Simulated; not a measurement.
# CH3, revPBE: a self-consistent calculation at fixed positions

Program: an electronic-structure code (development build), plane waves with its own PAW datasets. The system is an isolated atom, molecule or cluster in a periodic box.

## Input

Lengths are in Å, energies in eV and positions fractional. Keys for the starting density, mixing and convergence are left out.

```yaml
crystal:
  lattice:
    - [9.872621, 0.0, 0.0]
    - [0.0, 10.974074, 0.0]
    - [0.0, 0.0, 10.778259]
  atoms:
    - { symbol: C, position: [0.471295547, 0.505372625, 0.463144496], spin: 1.0 }
    - { symbol: H, position: [0.528704453, 0.579319703, 0.430691267] }
    - { symbol: H, position: [0.476140697, 0.507033785, 0.569308733] }
    - { symbol: H, position: [0.484145214, 0.420680297, 0.432669269] }
kpoints:
  mp_grid: { grid: [1, 1, 1], shift: [0.0, 0.0, 0.0] }
magnetization:
  spin_polarized: true
scf:
  occupations: { method: fermi_dirac }
hamiltonian:
  pseudopotentials: { kind: paw }
  xc: revpbe
basis:
  ecutwfc: 420
```

## Result

- Free energy: -298.3308 eV per cell, -74.5827 eV per atom (its zero depends on the PAW datasets)
- Energy extrapolated to zero smearing: -298.3308 eV per cell
- Valence electrons: 7
- k-points at the start of the run: 1
- Spin: collinear
- Total spin moment of the cell: about 1.0 μB

Electrons near each atom are the smooth valence density's integral over a sphere (radii in Å: C 1.06, H 0.66). The spheres may overlap, only waves up to 11 Å⁻¹ are summed, and the values aren't ionic charges. The spin moments are the program's own, from other spheres that don't overlap.

| Atom | Electrons | Spin moment, μB |
|---|---|---|
| C 1 | 4.28 | 0.14 |
| H 2 | 0.92 | 0.00 |
| H 3 | 0.81 | -0.01 |
| H 4 | 1.00 | 0.00 |

Long-wave Fourier components of the smooth valence density, as its integral over the cell times exp(-iG·r), in electrons:

| h k l | d, Å | Re | Im |
|---|---|---|---|
| 0 1 0 | 10.974 | -6.52 | 0.18 |
| 0 0 1 | 10.778 | -6.37 | -1.28 |
| 1 0 0 | 9.873 | -6.55 | -0.80 |
| 0 1 1 | 7.690 | 5.96 | 0.99 |
| 0 1 -1 | 7.690 | 5.91 | -1.32 |
| 1 1 0 | 7.340 | 6.03 | 0.60 |
| 1 -1 0 | 7.340 | 6.18 | 0.93 |
| 1 0 1 | 7.280 | 5.88 | 1.94 |
| 1 0 -1 | 7.280 | 6.04 | -0.47 |
| 1 1 1 | 6.067 | -5.45 | -1.60 |
| 1 1 -1 | 6.067 | -5.56 | 0.48 |
| 1 -1 1 | 6.067 | -5.53 | -1.97 |
| 1 -1 -1 | 6.067 | -5.72 | 0.26 |
| 0 2 0 | 5.487 | 5.27 | -0.32 |

This state isn't known to be the ground state.
